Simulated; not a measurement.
# Ga2Ru2, a composed functional: a self-consistent calculation at fixed positions

Program: an electronic-structure code (development build), plane waves with its own PAW datasets. The cell is strained, with displaced atoms. It was generated, and needn't be a real material.

## Input

Lengths are in Å, energies in eV and positions fractional. Keys for the starting density, mixing and convergence are left out.

```yaml
crystal:
  lattice:
    - [2.815621, -0.007383, -2.900945]
    - [-0.078592, 3.105619, -0.07121]
    - [3.002137, -0.149802, 3.08746]
  atoms:
    - { symbol: Ga, position: [0.028698, 0.980879, 0.995889] }
    - { symbol: Ga, position: [0.515582, 0.009761, 0.495796] }
    - { symbol: Ru, position: [0.00815, 0.504802, 0.48617] }
    - { symbol: Ru, position: [0.514738, 0.516632, 0.994442] }
kpoints:
  mp_grid: { grid: [5, 6, 4], shift: [0.0, 0.0, 0.5] }
magnetization:
  spin_polarized: false
scf:
  occupations: { method: cold, width: 0.0378 }
  lower_state_search: "off"
hamiltonian:
  pseudopotentials: { kind: paw }
  xc: { exchange: slater, correlation: pbe }
basis:
  ecutwfc: 420
```

## Result

- Free energy: -18765.7637 eV per cell, -4691.4409 eV per atom (its zero depends on the PAW datasets)
- Energy extrapolated to zero smearing: -18765.7636 eV per cell
- Valence electrons: 58
- k-points at the start of the run: 60
- Spin: not polarised

Electrons near each atom are the smooth valence density's integral over a sphere (radii in Å: Ga 1.40, Ru 1.40). The spheres may overlap, only waves up to 11 Å⁻¹ are summed, and the values aren't ionic charges.

| Atom | Electrons |
|---|---|
| Ga 1 | 12.59 |
| Ga 2 | 12.57 |
| Ru 3 | 15.35 |
| Ru 4 | 15.35 |

Long-wave Fourier components of the smooth valence density, as the integral over the cell of the density times exp(-iG·r), in electrons:

| h k l | d, Å | Re | Im |
|---|---|---|---|
| 0 0 1 | 4.297 | 0.04 | -0.65 |
| 1 0 0 | 4.041 | -0.08 | -0.36 |
| 0 1 0 | 3.100 | -1.40 | 1.90 |
| 1 0 -1 | 2.987 | -1.20 | -0.44 |
| 1 0 1 | 2.902 | -0.98 | -1.82 |
| 0 1 -1 | 2.600 | 0.02 | 1.72 |
| 1 -1 0 | 2.466 | -0.36 | -1.83 |
| 1 1 0 | 2.454 | -0.03 | -0.09 |
| 0 1 1 | 2.436 | -0.07 | 2.43 |
| 1 1 -1 | 2.200 | 27.7 | -4.65 |
| 1 -1 1 | 2.174 | 27.5 | -1.34 |
| 0 0 2 | 2.148 | 27.3 | 2.32 |
| 1 -1 -1 | 2.105 | 26.3 | -3.56 |
| 1 1 1 | 2.067 | 26.0 | -2.12 |

This state isn't known to be the ground state.
